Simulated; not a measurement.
# Ru2TbSi2, r2SCAN: a self-consistent calculation at fixed positions

Program: an electronic-structure code (development build), plane waves with its own PAW datasets. The cell is strained, with displaced atoms. It was generated, and needn't be a real material.

## Input

Lengths are in Å, energies in eV and positions fractional. Keys for the starting density, mixing and convergence are left out.

```yaml
crystal:
  lattice:
    - [-0.032421, 4.047357, -0.015704]
    - [4.11684, -0.032421, -0.010503]
    - [2.05432, 2.025576, -4.805064]
  atoms:
    - { symbol: Ru, position: [0.727857, 0.233396, 0.502474] }
    - { symbol: Ru, position: [0.272137, 0.759432, 0.504817] }
    - { symbol: Tb, position: [0.005661, 0.990395, 0.009074] }
    - { symbol: Si, position: [0.37756, 0.365217, 0.263514] }
    - { symbol: Si, position: [0.613927, 0.605661, 0.756855] }
kpoints:
  mp_grid: { grid: [5, 5, 4], shift: [0.0, 0.0, 0.5] }
magnetization:
  spin_polarized: false
scf:
  occupations: { method: gaussian, width: 0.0241 }
hamiltonian:
  pseudopotentials: { kind: paw }
  xc: r2scan
basis:
  ecutwfc: 500
```

## Result

- Free energy: -23014.9292 eV per cell, -4602.9858 eV per atom (its zero depends on the PAW datasets)
- Energy extrapolated to zero smearing: -23014.9289 eV per cell
- Valence electrons: 59
- k-points at the start of the run: 50
- Spin: not polarised

Electrons near each atom are the smooth valence density's integral over a sphere (radii in Å: Ru 1.40, Tb 1.40, Si 1.40). The spheres may overlap, only waves up to 11 Å⁻¹ are summed, and the values aren't ionic charges.

| Atom | Electrons |
|---|---|
| Ru 1 | 15.62 |
| Ru 2 | 15.62 |
| Tb 3 | 16.80 |
| Si 4 | 4.22 |
| Si 5 | 4.09 |

Long-wave Fourier components of the smooth valence density, as its integral over the cell times exp(-iG·r), in electrons:

| h k l | d, Å | Re | Im |
|---|---|---|---|
| 0 0 1 | 4.792 | -11.1 | -0.27 |
| 0 1 1 | 3.789 | 8.99 | -0.02 |
| 0 1 0 | 3.775 | 12.7 | 0.61 |
| 1 0 1 | 3.739 | 14.4 | -1.23 |
| 1 0 0 | 3.718 | 7.55 | -0.55 |
| 1 -1 0 | 2.909 | -5.60 | -0.80 |
| 1 1 1 | 2.863 | -5.03 | -0.24 |
| 0 1 2 | 2.530 | 12.4 | -0.60 |
| 0 1 -1 | 2.517 | 9.47 | 1.24 |
| 1 0 2 | 2.517 | 8.23 | -1.45 |
| 1 0 -1 | 2.498 | 12.7 | 0.33 |
| 1 -1 1 | 2.489 | 25.4 | -2.19 |
| 1 -1 -1 | 2.485 | 25.6 | -0.36 |
| 1 1 2 | 2.468 | 24.8 | -1.22 |

This state isn't known to be the ground state.
